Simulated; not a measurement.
# Rh2CrO6Mg, r2SCAN: a self-consistent calculation at fixed positions

Program: an electronic-structure code (development build), plane waves with its own PAW datasets. The cell is a known structure type with other elements put in, at an estimated volume. It was generated, and needn't be a real material.

## Input

Lengths are in Å, energies in eV and positions fractional. Keys for the starting density, mixing and convergence are left out.

```yaml
crystal:
  lattice:
    - [0.0, 3.53859, 3.53859]
    - [3.53859, 0.0, 3.53859]
    - [3.53859, 3.53859, 0.0]
  atoms:
    - { symbol: Rh, position: [0.25, 0.25, 0.25] }
    - { symbol: Rh, position: [0.75, 0.75, 0.75] }
    - { symbol: Cr, position: [0.0, 0.0, 0.0] }
    - { symbol: O, position: [0.7575, 0.2425, 0.2425] }
    - { symbol: O, position: [0.2425, 0.7575, 0.2425] }
    - { symbol: O, position: [0.2425, 0.7575, 0.7575] }
    - { symbol: O, position: [0.7575, 0.2425, 0.7575] }
    - { symbol: O, position: [0.2425, 0.2425, 0.7575] }
    - { symbol: O, position: [0.7575, 0.7575, 0.2425] }
    - { symbol: Mg, position: [0.5, 0.5, 0.5] }
kpoints:
  mp_grid: { grid: [5, 5, 5], shift: [0.0, 0.0, 0.0] }
magnetization:
  spin_polarized: false
scf:
  occupations: { method: fermi_dirac }
  lower_state_search: "off"
hamiltonian:
  pseudopotentials: { kind: paw }
  xc: r2scan
total_charge: 1
basis:
  ecutwfc: 500
```

## Result

- Free energy: -21555.4048 eV per cell, -2155.5405 eV per atom (its zero depends on the PAW datasets)
- Energy extrapolated to zero smearing: -21555.2417 eV per cell
- Valence electrons: 93
- k-points at the start of the run: 10
- Spin: not polarised

Electrons near each atom are the smooth valence density's integral over a sphere (radii in Å: Rh 1.40, Cr 1.40, O 0.95, Mg 1.40). The spheres may overlap, only waves up to 11 Å⁻¹ are summed, and the values aren't ionic charges.

| Atom | Electrons |
|---|---|
| Rh 1 | 15.55 |
| Rh 2 | 15.55 |
| Cr 3 | 17.63 |
| O 4 | 5.74 |
| O 5 | 5.74 |
| O 6 | 5.74 |
| O 7 | 5.74 |
| O 8 | 5.74 |
| O 9 | 5.74 |
| Mg 10 | 12.08 |

Long-wave Fourier components of the smooth valence density, as its integral over the cell times exp(-iG·r), in electrons:

| h k l | d, Å | Re | Im |
|---|---|---|---|
| 0 1 0 | 4.086 | 4.12 | 0.00 |
| 1 0 0 | 4.086 | 4.12 | 0.00 |
| 0 0 1 | 4.086 | 4.12 | 0.00 |
| 1 1 1 | 4.086 | 4.12 | 0.00 |
| 1 1 0 | 3.539 | 3.76 | 0.00 |
| 0 1 1 | 3.539 | 3.76 | 0.00 |
| 1 0 1 | 3.539 | 3.76 | 0.00 |
| 1 2 1 | 2.502 | 24.8 | 0.00 |
| 1 -1 0 | 2.502 | 24.8 | 0.00 |
| 2 1 1 | 2.502 | 24.8 | 0.00 |
| 0 1 -1 | 2.502 | 24.8 | 0.00 |
| 1 0 -1 | 2.502 | 24.8 | 0.00 |
| 1 1 2 | 2.502 | 24.8 | 0.00 |
| 1 -1 1 | 2.134 | 0.62 | 0.00 |

This state isn't known to be the ground state.
